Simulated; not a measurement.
# Si2ThOs2, PBE: a self-consistent calculation at fixed positions

Program: an electronic-structure code (development build), plane waves with its own PAW datasets. The cell is a known structure type with other elements put in, at an estimated volume. It was generated, and needn't be a real material.

## Input

Lengths are in Å, energies in eV and positions fractional. Keys for the starting density, mixing and convergence are left out.

```yaml
crystal:
  lattice:
    - [0.0, 4.252578, 0.0]
    - [4.252578, 0.0, 0.0]
    - [2.126289, 2.126289, -4.961341]
  atoms:
    - { symbol: Si, position: [0.375, 0.375, 0.25] }
    - { symbol: Si, position: [0.625, 0.625, 0.75] }
    - { symbol: Th, position: [0.0, 0.0, 0.0] }
    - { symbol: Os, position: [0.75, 0.25, 0.5] }
    - { symbol: Os, position: [0.25, 0.75, 0.5] }
kpoints:
  mp_grid: { grid: [5, 5, 4], shift: [0.0, 0.0, 0.5] }
magnetization:
  spin_polarized: false
scf:
  occupations: { method: fermi_dirac }
  lower_state_search: "off"
hamiltonian:
  pseudopotentials: { kind: paw }
  xc: pbe
basis:
  ecutwfc: 420
```

## Result

- Free energy: -37278.1442 eV per cell, -7455.6288 eV per atom (its zero depends on the PAW datasets)
- Energy extrapolated to zero smearing: -37278.1018 eV per cell
- Valence electrons: 52
- k-points at the start of the run: 30
- Spin: not polarised

Electrons near each atom are the smooth valence density's integral over a sphere (radii in Å: Si 1.40, Th 1.40, Os 1.40). The spheres may overlap, only waves up to 11 Å⁻¹ are summed, and the values aren't ionic charges.

| Atom | Electrons |
|---|---|
| Si 1 | 3.92 |
| Si 2 | 3.92 |
| Th 3 | 8.52 |
| Os 4 | 15.01 |
| Os 5 | 15.01 |

Long-wave Fourier components of the smooth valence density, as its integral over the cell times exp(-iG·r), in electrons:

| h k l | d, Å | Re | Im |
|---|---|---|---|
| 0 0 1 | 4.961 | -18.2 | 0.00 |
| 0 1 0 | 3.909 | 3.23 | 0.00 |
| 0 1 1 | 3.909 | 3.22 | 0.00 |
| 1 0 0 | 3.909 | 3.23 | 0.00 |
| 1 0 1 | 3.909 | 3.22 | 0.00 |
| 1 1 1 | 3.007 | -12.3 | 0.00 |
| 1 -1 0 | 3.007 | -12.3 | 0.00 |
| 0 1 2 | 2.611 | 3.67 | 0.00 |
| 0 1 -1 | 2.611 | 3.67 | 0.00 |
| 1 0 2 | 2.611 | 3.67 | 0.00 |
| 1 0 -1 | 2.611 | 3.67 | 0.00 |
| 1 1 0 | 2.572 | 17.7 | 0.00 |
| 1 1 2 | 2.572 | 17.7 | 0.00 |
| 1 -1 1 | 2.572 | 17.7 | 0.00 |

This state isn't known to be the ground state.
